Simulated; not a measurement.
# Hf2Ni, a composed functional: a self-consistent calculation at fixed positions

Program: an electronic-structure code (development build), plane waves with its own PAW datasets. The cell is a known structure type with other elements put in, at an estimated volume. It was generated, and needn't be a real material.

## Input

Lengths are in Å, energies in eV and positions fractional. Keys for the starting density, mixing and convergence are left out.

```yaml
crystal:
  lattice:
    - [0.0, 3.173388, 0.0]
    - [3.173388, 0.0, 0.0]
    - [1.586694, 1.586694, -5.573478]
  atoms:
    - { symbol: Hf, position: [0.34, 0.34, 0.32] }
    - { symbol: Hf, position: [0.66, 0.66, 0.68] }
    - { symbol: Ni, position: [0.0, 0.0, 0.0] }
kpoints:
  mp_grid: { grid: [6, 6, 3], shift: [0.0, 0.0, 0.0] }
magnetization:
  spin_polarized: false
scf:
  occupations: { method: cold, width: 0.2202 }
  lower_state_search: "off"
hamiltonian:
  pseudopotentials: { kind: paw }
  xc: { exchange: r2scan, correlation: pbesol }
basis:
  ecutwfc: 500
```

## Result

- Free energy: -37340.2819 eV per cell, -12446.7606 eV per atom (its zero depends on the PAW datasets)
- Energy extrapolated to zero smearing: -37340.2838 eV per cell
- Valence electrons: 70
- k-points at the start of the run: 34
- Spin: not polarised

Electrons near each atom are the smooth valence density's integral over a sphere (radii in Å: Hf 1.40, Ni 1.38). The spheres may overlap, only waves up to 11 Å⁻¹ are summed, and the values aren't ionic charges.

| Atom | Electrons |
|---|---|
| Hf 1 | 23.96 |
| Hf 2 | 23.96 |
| Ni 3 | 17.59 |

Long-wave Fourier components of the smooth valence density, as the integral over the cell of the density times exp(-iG·r), in electrons:

| h k l | d, Å | Re | Im |
|---|---|---|---|
| 0 0 1 | 5.574 | -2.96 | 0.00 |
| 0 1 0 | 3.052 | -5.01 | 0.00 |
| 0 1 1 | 3.052 | -5.02 | 0.00 |
| 1 0 0 | 3.052 | -5.01 | 0.00 |
| 1 0 1 | 3.052 | -5.02 | 0.00 |
| 0 0 2 | 2.787 | -7.76 | 0.00 |
| 0 1 2 | 2.413 | 41.2 | 0.00 |
| 0 1 -1 | 2.413 | 41.1 | 0.00 |
| 1 0 2 | 2.413 | 41.2 | 0.00 |
| 1 0 -1 | 2.413 | 41.1 | 0.00 |
| 1 1 1 | 2.244 | 38.8 | 0.00 |
| 1 -1 0 | 2.244 | 38.8 | 0.00 |
| 1 1 0 | 2.082 | 0.07 | 0.00 |
| 1 1 2 | 2.082 | 0.07 | 0.00 |

This state isn't known to be the ground state. Spin polarisation was switched off, and a magnetic state may lie much lower.
